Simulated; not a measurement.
# RhK2Se6H4, PBE: a self-consistent calculation at fixed positions

Program: an electronic-structure code (development build), plane waves with its own PAW datasets. The cell is a known structure type with other elements put in, at an estimated volume. It was generated, and needn't be a real material.

## Input

Lengths are in Å, energies in eV and positions fractional. Keys for the starting density, mixing and convergence are left out.

```yaml
crystal:
  lattice:
    - [0.0, 6.540186, 0.0]
    - [6.540186, 0.0, 0.0]
    - [3.270093, 3.270093, -5.513189]
  atoms:
    - { symbol: Rh, position: [0.5, 0.5, 0.0] }
    - { symbol: K, position: [0.25, 0.75, 0.5] }
    - { symbol: K, position: [0.75, 0.25, 0.5] }
    - { symbol: Se, position: [0.3147, 0.3147, 0.3706] }
    - { symbol: Se, position: [0.6853, 0.6853, 0.6294] }
    - { symbol: Se, position: [0.752, 0.752, 0.0] }
    - { symbol: Se, position: [0.752, 0.248, 0.0] }
    - { symbol: Se, position: [0.248, 0.248, 0.0] }
    - { symbol: Se, position: [0.248, 0.752, 0.0] }
    - { symbol: H, position: [0.874797, 0.874797, 0.0] }
    - { symbol: H, position: [0.874797, 0.125203, 0.0] }
    - { symbol: H, position: [0.125203, 0.125203, 0.0] }
    - { symbol: H, position: [0.125203, 0.874797, 0.0] }
kpoints:
  mp_grid: { grid: [3, 3, 3], shift: [0.0, 0.0, 0.5] }
magnetization:
  spin_polarized: false
scf:
  occupations: { method: fermi_dirac }
  lower_state_search: "off"
hamiltonian:
  pseudopotentials: { kind: paw }
  xc: pbe
basis:
  ecutwfc: 420
```

## Result

- Free energy: -42340.6490 eV per cell, -3256.9730 eV per atom (its zero depends on the PAW datasets)
- Energy extrapolated to zero smearing: -42340.4892 eV per cell
- Valence electrons: 135
- k-points at the start of the run: 6
- Spin: not polarised

Electrons near each atom are the smooth valence density's integral over a sphere (radii in Å: Rh 1.40, K 1.40, Se 1.40, H 0.66). The spheres may overlap, only waves up to 11 Å⁻¹ are summed, and the values aren't ionic charges.

| Atom | Electrons |
|---|---|
| Rh 1 | 17.63 |
| K 2 | 7.85 |
| K 3 | 7.85 |
| Se 4 | 15.50 |
| Se 5 | 15.50 |
| Se 6 | 15.66 |
| Se 7 | 15.66 |
| Se 8 | 15.66 |
| Se 9 | 15.66 |
| H 10 | 1.17 |
| H 11 | 1.17 |
| H 12 | 1.17 |
| H 13 | 1.17 |

Long-wave Fourier components of the smooth valence density, as its integral over the cell times exp(-iG·r), in electrons:

| h k l | d, Å | Re | Im |
|---|---|---|---|
| 0 1 0 | 5.625 | -22.7 | 0.00 |
| 0 1 1 | 5.625 | -22.7 | 0.00 |
| 1 0 0 | 5.625 | -22.7 | 0.00 |
| 1 0 1 | 5.625 | -22.7 | 0.00 |
| 0 0 1 | 5.513 | 40.4 | 0.00 |
| 1 1 1 | 4.625 | 28.5 | 0.00 |
| 1 -1 0 | 4.625 | 28.5 | 0.00 |
| 1 1 0 | 3.543 | 8.32 | 0.00 |
| 1 1 2 | 3.543 | 8.32 | 0.00 |
| 1 -1 1 | 3.543 | 8.32 | 0.00 |
| 1 -1 -1 | 3.543 | 8.32 | 0.00 |
| 0 2 1 | 3.270 | -0.92 | 0.00 |
| 2 0 1 | 3.270 | -0.92 | 0.00 |
| 0 1 2 | 3.204 | 12.5 | 0.00 |

This state isn't known to be the ground state.
